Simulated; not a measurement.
# Cu2O6C2H4, r2SCAN: a self-consistent calculation at fixed positions

Program: an electronic-structure code (development build), plane waves with its own PAW datasets. The cell is a slab in vacuum. It was generated, and needn't be a real material.

## Input

Lengths are in Å, energies in eV and positions fractional. Keys for the starting density, mixing and convergence are left out.

```yaml
crystal:
  lattice:
    - [3.215098, 0.0, 0.0]
    - [-1.077918, -7.138027, 0.0]
    - [0.0, 0.0, 21.84315425]
  atoms:
    - { symbol: Cu, position: [0.521012, 0.514263, 0.45731765] }
    - { symbol: Cu, position: [0.564543, 0.538883, 0.59267083] }
    - { symbol: O, position: [0.147438, 0.469027, 0.52575571] }
    - { symbol: O, position: [0.895005, 0.566803, 0.39036715] }
    - { symbol: O, position: [0.455202, 0.241513, 0.44114394] }
    - { symbol: O, position: [0.632198, 0.79924, 0.57712626] }
    - { symbol: O, position: [0.600804, 0.788729, 0.47517852] }
    - { symbol: O, position: [0.498999, 0.267925, 0.61086206] }
    - { symbol: C, position: [0.438578, 0.154921, 0.39283948] }
    - { symbol: C, position: [0.625519, 0.874313, 0.52577971] }
    - { symbol: H, position: [0.40191, 0.005279, 0.39083395] }
    - { symbol: H, position: [0.654711, 0.021595, 0.5265516] }
    - { symbol: H, position: [0.092966, 0.345321, 0.52641895] }
    - { symbol: H, position: [0.952586, 0.688454, 0.38913794] }
kpoints:
  mp_grid: { grid: [6, 3, 1], shift: [0.5, 0.5, 0.0] }
magnetization:
  spin_polarized: false
scf:
  occupations: { method: fermi_dirac }
  lower_state_search: "off"
hamiltonian:
  pseudopotentials: { kind: paw }
  xc: r2scan
efield:
  axis: 3
  dipole_correction: true
basis:
  ecutwfc: 500
```

## Result

- Free energy: -17228.6025 eV per cell, -1230.6145 eV per atom (its zero depends on the PAW datasets)
- Energy extrapolated to zero smearing: -17228.4909 eV per cell
- Valence electrons: 86
- k-points at the start of the run: 9
- Spin: not polarised

Electrons near each atom are the smooth valence density's integral over a sphere (radii in Å: Cu 1.40, O 0.95, C 1.06, H 0.66). The spheres may overlap, only waves up to 11 Å⁻¹ are summed, and the values aren't ionic charges.

| Atom | Electrons |
|---|---|
| Cu 1 | 18.99 |
| Cu 2 | 18.64 |
| O 3 | 5.93 |
| O 4 | 5.88 |
| O 5 | 5.92 |
| O 6 | 6.00 |
| O 7 | 5.97 |
| O 8 | 5.30 |
| C 9 | 4.63 |
| C 10 | 5.63 |
| H 11 | 0.86 |
| H 12 | 0.92 |
| H 13 | 1.30 |
| H 14 | 1.36 |

Long-wave Fourier components of the smooth valence density, as its integral over the cell times exp(-iG·r), in electrons:

| h k l | d, Å | Re | Im |
|---|---|---|---|
| 0 0 1 | 21.843 | -76.2 | 3.35 |
| 0 0 2 | 10.922 | 50.6 | -4.84 |
| 0 0 3 | 7.281 | -19.2 | 3.17 |
| 0 1 0 | 7.138 | -37.9 | 6.19 |
| 0 1 1 | 6.785 | 31.8 | -9.54 |
| 0 1 -1 | 6.785 | 35.4 | -3.26 |
| 0 1 2 | 5.975 | -18.6 | 11.1 |
| 0 1 -2 | 5.975 | -26.2 | 2.31 |
| 0 0 4 | 5.461 | -7.21 | 1.94 |
| 0 1 3 | 5.097 | 2.42 | -8.85 |
| 0 1 -3 | 5.097 | 13.7 | -3.69 |
| 0 0 5 | 4.369 | 21.5 | -9.47 |
| 0 1 4 | 4.337 | 11.2 | 2.47 |
| 0 1 -4 | 4.337 | -2.12 | 6.87 |

This state isn't known to be the ground state.
